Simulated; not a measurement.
# As4Pa2, PBEsol: a self-consistent calculation at fixed positions

Program: an electronic-structure code (development build), plane waves with its own PAW datasets. The cell is strained, with displaced atoms. It was generated, and needn't be a real material.

## Input

Lengths are in Å, energies in eV and positions fractional. Keys for the starting density, mixing and convergence are left out.

```yaml
crystal:
  lattice:
    - [4.161469, 0.003062, 0.016615]
    - [0.003062, 4.056668, -0.079574]
    - [0.034029, -0.162979, 8.097703]
  atoms:
    - { symbol: As, position: [0.020367, 0.5782, 0.338911] }
    - { symbol: As, position: [0.490815, 0.999975, 0.637426] }
    - { symbol: As, position: [0.019605, 0.078028, 0.003586] }
    - { symbol: As, position: [0.447875, 0.537732, 0.973608] }
    - { symbol: Pa, position: [0.076324, 0.542841, 0.702059] }
    - { symbol: Pa, position: [0.523131, 0.976842, 0.250553] }
kpoints:
  mp_grid: { grid: [4, 5, 3], shift: [0.0, 0.0, 0.0] }
magnetization:
  spin_polarized: false
scf:
  occupations: { method: fermi_dirac }
  lower_state_search: "off"
hamiltonian:
  pseudopotentials: { kind: paw }
  xc: pbesol
basis:
  ecutwfc: 420
```

## Result

- Free energy: -46189.8567 eV per cell, -7698.3095 eV per atom (its zero depends on the PAW datasets)
- Energy extrapolated to zero smearing: -46189.7687 eV per cell
- Valence electrons: 86
- k-points at the start of the run: 31
- Spin: not polarised

Electrons near each atom are the smooth valence density's integral over a sphere (radii in Å: As 1.40, Pa 1.40). The spheres may overlap, only waves up to 11 Å⁻¹ are summed, and the values aren't ionic charges.

| Atom | Electrons |
|---|---|
| As 1 | 14.25 |
| As 2 | 14.27 |
| As 3 | 14.09 |
| As 4 | 14.17 |
| Pa 5 | 9.77 |
| Pa 6 | 9.74 |

Long-wave Fourier components of the smooth valence density, as its integral over the cell times exp(-iG·r), in electrons:

| h k l | d, Å | Re | Im |
|---|---|---|---|
| 0 0 1 | 8.093 | 7.97 | 0.27 |
| 1 0 0 | 4.161 | -0.31 | -9.95 |
| 0 1 0 | 4.054 | 0.56 | 5.88 |
| 0 0 2 | 4.046 | 2.83 | -1.78 |
| 1 0 1 | 3.713 | 4.07 | -11.4 |
| 1 0 -1 | 3.688 | -3.29 | 5.64 |
| 0 1 -1 | 3.684 | -4.46 | -8.99 |
| 0 1 1 | 3.568 | 2.16 | -2.76 |
| 0 1 -2 | 2.923 | 5.54 | 12.6 |
| 1 0 2 | 2.913 | -0.29 | 10.5 |
| 1 1 0 | 2.906 | -7.50 | 3.35 |
| 1 -1 0 | 2.901 | -10.0 | 6.96 |
| 1 0 -2 | 2.889 | -1.09 | -15.3 |
| 0 1 2 | 2.809 | -3.32 | -24.3 |

This state isn't known to be the ground state.
